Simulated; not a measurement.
# GdCa15S16, r2SCAN: a self-consistent calculation at fixed positions

Program: an electronic-structure code (development build), plane waves with its own PAW datasets. The cell is a crystal's, with a point defect. It was generated, and needn't be a real material.

## Input

Lengths are in Å, energies in eV and positions fractional. Keys for the starting density, mixing and convergence are left out.

```yaml
crystal:
  lattice:
    - [-5.72297653, 5.72297653, 5.72297653]
    - [5.72297653, -5.72297653, 5.72297653]
    - [5.72297653, 5.72297653, -5.72297653]
  atoms:
    - { symbol: Gd, position: [0.0, 0.0, 0.0], spin: 7.0 }
    - { symbol: Ca, position: [0.0, 0.25, 0.75] }
    - { symbol: Ca, position: [0.0, 0.5, 0.5] }
    - { symbol: Ca, position: [0.0, 0.75, 0.25] }
    - { symbol: Ca, position: [0.25, 0.0, 0.75] }
    - { symbol: Ca, position: [0.25, 0.25, 0.5] }
    - { symbol: Ca, position: [0.25, 0.5, 0.25] }
    - { symbol: Ca, position: [0.25, 0.75, 0.0] }
    - { symbol: Ca, position: [0.5, 0.0, 0.5] }
    - { symbol: Ca, position: [0.5, 0.25, 0.25] }
    - { symbol: Ca, position: [0.5, 0.5, 0.0] }
    - { symbol: Ca, position: [0.5, 0.75, 0.75] }
    - { symbol: Ca, position: [0.75, 0.0, 0.25] }
    - { symbol: Ca, position: [0.75, 0.25, 0.0] }
    - { symbol: Ca, position: [0.75, 0.5, 0.75] }
    - { symbol: Ca, position: [0.75, 0.75, 0.5] }
    - { symbol: S, position: [0.5, 0.5, 0.5] }
    - { symbol: S, position: [0.5, 0.75, 0.25] }
    - { symbol: S, position: [0.5, 0.0, 0.0] }
    - { symbol: S, position: [0.5, 0.25, 0.75] }
    - { symbol: S, position: [0.75, 0.5, 0.25] }
    - { symbol: S, position: [0.75, 0.75, 0.0] }
    - { symbol: S, position: [0.75, 0.0, 0.75] }
    - { symbol: S, position: [0.75, 0.25, 0.5] }
    - { symbol: S, position: [0.0, 0.5, 0.0] }
    - { symbol: S, position: [0.0, 0.75, 0.75] }
    - { symbol: S, position: [0.0, 0.0, 0.5] }
    - { symbol: S, position: [0.0, 0.25, 0.25] }
    - { symbol: S, position: [0.25, 0.5, 0.75] }
    - { symbol: S, position: [0.25, 0.75, 0.5] }
    - { symbol: S, position: [0.25, 0.0, 0.25] }
    - { symbol: S, position: [0.25, 0.25, 0.0] }
kpoints:
  mp_grid: { grid: [3, 3, 3], shift: [0.5, 0.5, 0.5] }
magnetization:
  spin_polarized: true
scf:
  occupations: { method: gaussian, width: 0.0947 }
hamiltonian:
  pseudopotentials: { kind: paw }
  xc: r2scan
basis:
  ecutwfc: 500
total_charge: 1
```

## Result

- Free energy: -51250.9718 eV per cell, -1601.5929 eV per atom (its zero depends on the PAW datasets)
- Energy extrapolated to zero smearing: -51250.9718 eV per cell
- Valence electrons: 263
- k-points at the start of the run: 4
- Spin: collinear

Electrons near each atom are the smooth valence density's integral over a sphere (radii in Å: Gd 1.40, Ca 1.40, S 1.32). The spheres may overlap, only waves up to 11 Å⁻¹ are summed, and the values aren't ionic charges. The spin moments are the program's own, from other spheres that don't overlap.

| Atom | Electrons | Spin moment, μB |
|---|---|---|
| Gd 1 | 15.53 | 6.99 |
| Ca 2 | 8.41 | 0.00 |
| Ca 3 | 8.40 | 0.00 |
| Ca 4 | 8.41 | 0.00 |
| Ca 5 | 8.41 | 0.00 |
| Ca 6 | 8.41 | 0.00 |
| Ca 7 | 8.41 | 0.00 |
| Ca 8 | 8.41 | 0.00 |
| Ca 9 | 8.40 | 0.00 |
| Ca 10 | 8.41 | 0.00 |
| Ca 11 | 8.40 | 0.00 |
| Ca 12 | 8.41 | 0.00 |
| Ca 13 | 8.41 | 0.00 |
| Ca 14 | 8.41 | 0.00 |
| Ca 15 | 8.41 | 0.00 |
| Ca 16 | 8.41 | 0.00 |
| S 17 | 5.41 | 0.00 |
| S 18 | 5.41 | 0.00 |
| S 19 | 5.41 | 0.00 |
| S 20 | 5.41 | 0.00 |
| S 21 | 5.41 | 0.00 |
| S 22 | 5.41 | -0.01 |
| S 23 | 5.41 | -0.01 |
| S 24 | 5.41 | 0.00 |
| S 25 | 5.41 | 0.00 |
| S 26 | 5.41 | -0.01 |
| S 27 | 5.41 | 0.00 |
| S 28 | 5.41 | -0.01 |
| S 29 | 5.41 | 0.00 |
| S 30 | 5.41 | 0.00 |
| S 31 | 5.41 | -0.01 |
| S 32 | 5.41 | -0.01 |

Long-wave Fourier components of the smooth valence density, as its integral over the cell times exp(-iG·r), in electrons:

| h k l | d, Å | Re | Im |
|---|---|---|---|
| 1 0 0 | 8.094 | 7.24 | 0.00 |
| 0 0 1 | 8.094 | 7.24 | 0.00 |
| 0 1 0 | 8.094 | 7.24 | 0.00 |
| 0 1 -1 | 8.094 | 7.24 | 0.00 |
| 1 0 -1 | 8.094 | 7.24 | 0.00 |
| 1 -1 0 | 8.094 | 7.24 | 0.00 |
| 1 1 -1 | 5.723 | 6.62 | 0.00 |
| 1 -1 1 | 5.723 | 6.62 | 0.00 |
| 1 -1 -1 | 5.723 | 6.62 | 0.00 |
| 1 0 1 | 4.673 | 6.35 | 0.00 |
| 1 1 0 | 4.673 | 6.35 | 0.00 |
| 1 1 -2 | 4.673 | 6.35 | 0.00 |
| 0 1 1 | 4.673 | 6.35 | 0.00 |
| 0 1 -2 | 4.673 | 6.35 | 0.00 |

This state isn't known to be the ground state.
